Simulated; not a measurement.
# PtRb2Be6, RPBE: a self-consistent calculation at fixed positions

Program: an electronic-structure code (development build), plane waves with its own PAW datasets. The cell is a known structure type with other elements put in, then strained and with its atoms displaced. It was generated, and needn't be a real material.

## Input

Lengths are in Å, energies in eV and positions fractional. Keys for the starting density, mixing and convergence are left out.

```yaml
crystal:
  lattice:
    - [-0.027932, 4.023467, 4.131153]
    - [4.010719, 0.021118, 4.082103]
    - [4.113915, 4.077613, -0.082077]
  atoms:
    - { symbol: Pt, position: [0.007805, 0.992611, 0.992126] }
    - { symbol: Rb, position: [0.248214, 0.251115, 0.250534] }
    - { symbol: Rb, position: [0.745347, 0.748707, 0.758274] }
    - { symbol: Be, position: [0.765139, 0.233117, 0.233326] }
    - { symbol: Be, position: [0.233329, 0.763119, 0.23256] }
    - { symbol: Be, position: [0.229811, 0.771923, 0.761276] }
    - { symbol: Be, position: [0.765978, 0.226779, 0.765279] }
    - { symbol: Be, position: [0.240107, 0.227126, 0.771039] }
    - { symbol: Be, position: [0.763064, 0.758605, 0.245993] }
kpoints:
  mp_grid: { grid: [4, 4, 4], shift: [0.0, 0.5, 0.5] }
magnetization:
  spin_polarized: false
scf:
  occupations: { method: fermi_dirac, width: 0.0275 }
  lower_state_search: "off"
hamiltonian:
  pseudopotentials: { kind: paw }
  xc: rpbe
basis:
  ecutwfc: 420
```

## Result

- Free energy: -19632.1898 eV per cell, -2181.3544 eV per atom (its zero depends on the PAW datasets)
- Energy extrapolated to zero smearing: -19632.1828 eV per cell
- Valence electrons: 48
- k-points at the start of the run: 32
- Spin: not polarised

Electrons near each atom are the smooth valence density's integral over a sphere (radii in Å: Pt 1.40, Rb 1.40, Be 1.31). The spheres may overlap, only waves up to 11 Å⁻¹ are summed, and the values aren't ionic charges.

| Atom | Electrons |
|---|---|
| Pt 1 | 18.26 |
| Rb 2 | 7.71 |
| Rb 3 | 7.71 |
| Be 4 | 2.25 |
| Be 5 | 2.55 |
| Be 6 | 2.75 |
| Be 7 | 2.51 |
| Be 8 | 2.36 |
| Be 9 | 2.18 |

Long-wave Fourier components of the smooth valence density, as its integral over the cell times exp(-iG·r), in electrons:

| h k l | d, Å | Re | Im |
|---|---|---|---|
| 0 0 1 | 4.811 | 15.6 | 0.73 |
| 1 0 0 | 4.726 | 15.0 | -0.72 |
| 1 1 1 | 4.686 | 15.0 | 0.70 |
| 0 1 0 | 4.653 | 15.1 | 0.69 |
| 1 1 0 | 4.146 | 4.41 | -0.29 |
| 0 1 1 | 4.074 | 4.36 | 1.70 |
| 1 0 1 | 4.039 | 4.38 | 0.01 |
| 1 0 -1 | 2.953 | 17.9 | -0.75 |
| 0 1 -1 | 2.904 | 17.7 | 0.04 |
| 1 1 2 | 2.895 | 17.6 | 0.61 |
| 2 1 1 | 2.882 | 17.6 | 0.09 |
| 1 2 1 | 2.861 | 17.4 | 0.98 |
| 1 -1 0 | 2.842 | 17.3 | -0.92 |
| 1 1 -1 | 2.522 | 8.58 | -0.50 |

This state isn't known to be the ground state.
